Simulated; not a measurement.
# Ba2Hg2Ge2Se7, r2SCAN: a self-consistent calculation at fixed positions

Program: an electronic-structure code (development build), plane waves with its own PAW datasets. The cell is a crystal's, with a point defect. It was generated, and needn't be a real material.

## Input

Lengths are in Å, energies in eV and positions fractional. Keys for the starting density, mixing and convergence are left out.

```yaml
crystal:
  lattice:
    - [-11.218602, -0.159741, -0.112623]
    - [-0.04485, -5.627582, 3.267125]
    - [0.11174, 5.606041, 3.231572]
  atoms:
    - { symbol: Ba, position: [6.1e-05, 0.991938, 0.006465] }
    - { symbol: Ba, position: [0.49767, 0.002576, 0.005245] }
    - { symbol: Hg, position: [0.750446, 0.598479, 0.259844] }
    - { symbol: Hg, position: [0.246018, 0.256793, 0.59496] }
    - { symbol: Ge, position: [0.754545, 0.276858, 0.708826] }
    - { symbol: Ge, position: [0.249009, 0.694941, 0.259693] }
    - { symbol: Se, position: [0.419424, 0.933504, 0.464121] }
    - { symbol: Se, position: [0.585389, 0.4654, 0.924729] }
    - { symbol: Se, position: [0.084811, 0.923483, 0.462643] }
    - { symbol: Se, position: [0.74827, 0.891061, 0.698201] }
    - { symbol: Se, position: [0.246852, 0.689967, 0.900793] }
    - { symbol: Se, position: [0.7535, 0.173825, 0.299265] }
    - { symbol: Se, position: [0.251495, 0.312832, 0.183175] }
kpoints:
  mp_grid: { grid: [2, 3, 3], shift: [0.0, 0.5, 0.5] }
magnetization:
  spin_polarized: true
scf:
  occupations: { method: fermi_dirac }
hamiltonian:
  pseudopotentials: { kind: paw }
  xc: r2scan
total_charge: -1
basis:
  ecutwfc: 500
```

## Result

- Free energy: -86540.1814 eV per cell, -6656.9370 eV per atom (its zero depends on the PAW datasets)
- Energy extrapolated to zero smearing: -86540.1219 eV per cell
- Valence electrons: 201
- k-points at the start of the run: 10
- Spin: collinear, with every site's spin moment under 0.01 μB

Electrons near each atom are the smooth valence density's integral over a sphere (radii in Å: Ba 1.40, Hg 1.40, Ge 1.40, Se 1.40). The spheres may overlap, only waves up to 11 Å⁻¹ are summed, and the values aren't ionic charges.

| Atom | Electrons |
|---|---|
| Ba 1 | 7.34 |
| Ba 2 | 7.35 |
| Hg 3 | 18.63 |
| Hg 4 | 18.68 |
| Ge 5 | 12.99 |
| Ge 6 | 13.31 |
| Se 7 | 15.12 |
| Se 8 | 15.17 |
| Se 9 | 15.16 |
| Se 10 | 15.14 |
| Se 11 | 15.23 |
| Se 12 | 15.10 |
| Se 13 | 15.16 |

Long-wave Fourier components of the smooth valence density, as its integral over the cell times exp(-iG·r), in electrons:

| h k l | d, Å | Re | Im |
|---|---|---|---|
| 1 0 0 | 11.213 | -12.3 | -7.46 |
| 0 1 0 | 5.641 | 11.4 | -1.87 |
| 0 1 -1 | 5.615 | -40.1 | -1.36 |
| 0 0 1 | 5.607 | -11.8 | -13.1 |
| 2 0 0 | 5.607 | -80.8 | -12.7 |
| 1 0 -1 | 5.080 | -2.59 | 9.81 |
| 1 1 -1 | 5.079 | 31.6 | 6.21 |
| 1 -1 0 | 5.046 | 3.22 | -5.68 |
| 1 1 0 | 5.032 | 18.6 | 0.15 |
| 1 -1 1 | 4.965 | -8.97 | 10.1 |
| 1 0 1 | 4.953 | -18.9 | -0.76 |
| 2 0 -1 | 4.029 | 6.54 | -20.2 |
| 2 1 -1 | 4.025 | 5.03 | 10.2 |
| 2 -1 0 | 3.984 | 28.5 | -3.48 |

This state isn't known to be the ground state.
